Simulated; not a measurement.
# Sc2Fe4, r2SCAN: a self-consistent calculation at fixed positions

Program: an electronic-structure code (development build), plane waves with its own PAW datasets. The cell is strained, with displaced atoms. It was generated, and needn't be a real material.

## Input

Lengths are in Å, energies in eV and positions fractional. Keys for the starting density, mixing and convergence are left out.

```yaml
crystal:
  lattice:
    - [-0.01043, 3.39704, 3.653702]
    - [3.599011, 0.000339, 3.642933]
    - [3.533361, 3.320621, 0.065989]
  atoms:
    - { symbol: Sc, position: [0.005615, 0.994825, 0.005834] }
    - { symbol: Sc, position: [0.227481, 0.239136, 0.285283] }
    - { symbol: Fe, position: [0.643518, 0.625399, 0.614654] }
    - { symbol: Fe, position: [0.120862, 0.630368, 0.601592] }
    - { symbol: Fe, position: [0.629378, 0.617648, 0.118838] }
    - { symbol: Fe, position: [0.613733, 0.120004, 0.628638] }
kpoints:
  mp_grid: { grid: [5, 5, 5], shift: [0.0, 0.5, 0.5] }
magnetization:
  spin_polarized: false
scf:
  occupations: { method: gaussian, width: 0.0282 }
  lower_state_search: "off"
hamiltonian:
  pseudopotentials: { kind: paw }
  xc: r2scan
basis:
  ecutwfc: 500
```

## Result

- Free energy: -22222.6219 eV per cell, -3703.7703 eV per atom (its zero depends on the PAW datasets)
- Energy extrapolated to zero smearing: -22222.6200 eV per cell
- Valence electrons: 86
- k-points at the start of the run: 63
- Spin: not polarised

Electrons near each atom are the smooth valence density's integral over a sphere (radii in Å: Sc 1.40, Fe 1.40). The spheres may overlap, only waves up to 11 Å⁻¹ are summed, and the values aren't ionic charges.

| Atom | Electrons |
|---|---|
| Sc 1 | 9.64 |
| Sc 2 | 9.63 |
| Fe 3 | 15.95 |
| Fe 4 | 15.95 |
| Fe 5 | 15.94 |
| Fe 6 | 15.93 |

Long-wave Fourier components of the smooth valence density, as the integral over the cell of the density times exp(-iG·r), in electrons:

| h k l | d, Å | Re | Im |
|---|---|---|---|
| 1 0 0 | 4.093 | -8.69 | 11.5 |
| 0 1 0 | 4.072 | -10.1 | 11.3 |
| 1 1 1 | 4.072 | -7.51 | -14.1 |
| 0 0 1 | 3.972 | -13.8 | 9.15 |
| 1 1 0 | 3.614 | -2.29 | -1.50 |
| 0 1 1 | 3.570 | 1.13 | 1.13 |
| 1 0 1 | 3.357 | -2.29 | -0.11 |
| 1 2 1 | 2.560 | 10.8 | 1.87 |
| 1 0 -1 | 2.520 | 10.2 | 2.93 |
| 2 1 1 | 2.488 | 10.5 | 2.15 |
| 1 -1 0 | 2.474 | 10.3 | -2.86 |
| 0 1 -1 | 2.433 | 9.81 | -1.24 |
| 1 1 2 | 2.419 | 9.62 | 0.74 |
| 2 2 1 | 2.180 | 18.4 | -16.8 |

This state isn't known to be the ground state. Spin polarisation was switched off, and a magnetic state may lie much lower.
